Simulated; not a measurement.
# Se8La4Cu4, r2SCAN: a self-consistent calculation at fixed positions

Program: an electronic-structure code (development build), plane waves with its own PAW datasets. The cell is disordered. It was generated, and needn't be a real material.

## Input

Lengths are in Å, energies in eV and positions fractional. Keys for the starting density, mixing and convergence are left out.

```yaml
crystal:
  lattice:
    - [7.833673, 1.840908, 0.48679]
    - [-0.812847, 6.684634, -1.445066]
    - [0.31701, 0.961511, 7.546298]
  atoms:
    - { symbol: Se, position: [0.402893, 0.434162, 0.7553] }
    - { symbol: Se, position: [0.385982, 0.92394, 0.64443] }
    - { symbol: Se, position: [0.512639, 0.818087, 0.920412] }
    - { symbol: Se, position: [0.019239, 0.217768, 0.998991] }
    - { symbol: La, position: [0.108431, 0.161047, 0.4686] }
    - { symbol: La, position: [0.027727, 0.603665, 0.807588] }
    - { symbol: La, position: [0.645846, 0.417856, 0.041932] }
    - { symbol: La, position: [0.72233, 0.511406, 0.502972] }
    - { symbol: Se, position: [0.247261, 0.437111, 0.097783] }
    - { symbol: Se, position: [0.345942, 0.498233, 0.418733] }
    - { symbol: Se, position: [0.397392, 0.823622, 0.280174] }
    - { symbol: Se, position: [0.19732, 0.900506, 0.048073] }
    - { symbol: Cu, position: [0.945512, 0.796886, 0.276011] }
    - { symbol: Cu, position: [0.789798, 0.952496, 0.63867] }
    - { symbol: Cu, position: [0.784084, 0.965162, 0.020707] }
    - { symbol: Cu, position: [0.58331, 0.094392, 0.404655] }
kpoints:
  mp_grid: { grid: [3, 3, 3], shift: [0.5, 0.0, 0.0] }
magnetization:
  spin_polarized: false
scf:
  occupations: { method: fermi_dirac, width: 0.0264 }
  lower_state_search: "off"
hamiltonian:
  pseudopotentials: { kind: paw }
  xc: r2scan
basis:
  ecutwfc: 500
```

## Result

- Free energy: -95410.5103 eV per cell, -5963.1569 eV per atom (its zero depends on the PAW datasets)
- Energy extrapolated to zero smearing: -95410.4952 eV per cell
- Valence electrons: 248
- k-points at the start of the run: 14
- Spin: not polarised

Electrons near each atom are the smooth valence density's integral over a sphere (radii in Å: Se 1.40, La 1.40, Cu 1.40). The spheres may overlap, only waves up to 11 Å⁻¹ are summed, and the values aren't ionic charges.

| Atom | Electrons |
|---|---|
| Se 1 | 15.03 |
| Se 2 | 14.96 |
| Se 3 | 14.99 |
| Se 4 | 15.01 |
| La 5 | 8.12 |
| La 6 | 8.16 |
| La 7 | 8.14 |
| La 8 | 8.15 |
| Se 9 | 15.00 |
| Se 10 | 14.99 |
| Se 11 | 15.01 |
| Se 12 | 15.05 |
| Cu 13 | 18.16 |
| Cu 14 | 18.15 |
| Cu 15 | 18.23 |
| Cu 16 | 18.16 |

Long-wave Fourier components of the smooth valence density, as the integral over the cell of the density times exp(-iG·r), in electrons:

| h k l | d, Å | Re | Im |
|---|---|---|---|
| 1 0 0 | 7.948 | -20.3 | -10.1 |
| 0 0 1 | 7.509 | 12.3 | -13.1 |
| 0 1 0 | 6.819 | 35.1 | 26.3 |
| 1 0 1 | 5.881 | 16.4 | -18.2 |
| 1 1 0 | 5.474 | 4.93 | 30.7 |
| 0 1 -1 | 5.331 | -7.52 | 6.90 |
| 1 0 -1 | 5.115 | 34.9 | 3.58 |
| 1 -1 0 | 4.921 | 8.93 | 42.3 |
| 0 1 1 | 4.806 | 7.05 | 0.99 |
| 1 -1 1 | 4.458 | -3.75 | 24.3 |
| 1 1 1 | 4.449 | 18.1 | -24.4 |
| 1 1 -1 | 4.398 | -0.99 | -10.0 |
| 2 0 0 | 3.974 | -1.45 | 30.9 |
| 1 -1 -1 | 3.842 | 22.4 | 12.5 |

This state isn't known to be the ground state.
